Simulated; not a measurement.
# SnLuAu, a composed functional: a self-consistent calculation at fixed positions

Program: an electronic-structure code (development build), plane waves with its own PAW datasets. The cell is strained, with displaced atoms. It was generated, and needn't be a real material.

## Input

Lengths are in Å, energies in eV and positions fractional. Keys for the starting density, mixing and convergence are left out.

```yaml
crystal:
  lattice:
    - [-0.000968, 3.224431, 3.267649]
    - [3.245419, -0.000507, 3.267187]
    - [3.236194, 3.214745, 0.008718]
  atoms:
    - { symbol: Sn, position: [0.983287, 0.012316, 0.026545] }
    - { symbol: Lu, position: [0.504187, 0.555221, 0.446109] }
    - { symbol: Au, position: [0.28144, 0.230133, 0.249366] }
kpoints:
  mp_grid: { grid: [5, 5, 5], shift: [0.5, 0.0, 0.0] }
magnetization:
  spin_polarized: false
scf:
  occupations: { method: fermi_dirac }
  lower_state_search: "off"
hamiltonian:
  pseudopotentials: { kind: paw }
  xc: { exchange: r2scan, correlation: pbesol }
basis:
  ecutwfc: 500
```

## Result

- Free energy: -33982.6029 eV per cell, -11327.5343 eV per atom (its zero depends on the PAW datasets)
- Energy extrapolated to zero smearing: -33982.5991 eV per cell
- Valence electrons: 58
- k-points at the start of the run: 63
- Spin: not polarised

Electrons near each atom are the smooth valence density's integral over a sphere (radii in Å: Sn 1.40, Lu 1.40, Au 1.40). The spheres may overlap, only waves up to 11 Å⁻¹ are summed, and the values aren't ionic charges.

| Atom | Electrons |
|---|---|
| Sn 1 | 12.45 |
| Lu 2 | 23.00 |
| Au 3 | 18.22 |

Long-wave Fourier components of the smooth valence density, as the integral over the cell of the density times exp(-iG·r), in electrons:

| h k l | d, Å | Re | Im |
|---|---|---|---|
| 1 0 0 | 3.747 | -12.3 | -12.1 |
| 0 1 0 | 3.746 | -6.65 | -7.93 |
| 1 1 1 | 3.745 | -8.66 | 13.1 |
| 0 0 1 | 3.732 | -8.55 | -21.8 |
| 1 1 0 | 3.263 | 13.0 | -5.42 |
| 0 1 1 | 3.241 | 14.0 | -3.86 |
| 1 0 1 | 3.220 | 13.4 | 7.36 |
| 1 2 1 | 2.303 | 27.9 | -6.12 |
| 1 0 -1 | 2.297 | 27.8 | -5.19 |
| 2 1 1 | 2.295 | 28.8 | -3.37 |
| 0 1 -1 | 2.289 | 25.7 | -7.40 |
| 1 -1 0 | 2.288 | 27.6 | 2.82 |
| 1 1 2 | 2.281 | 27.9 | 1.85 |
| 2 2 1 | 1.966 | -7.23 | -2.32 |

This state isn't known to be the ground state.
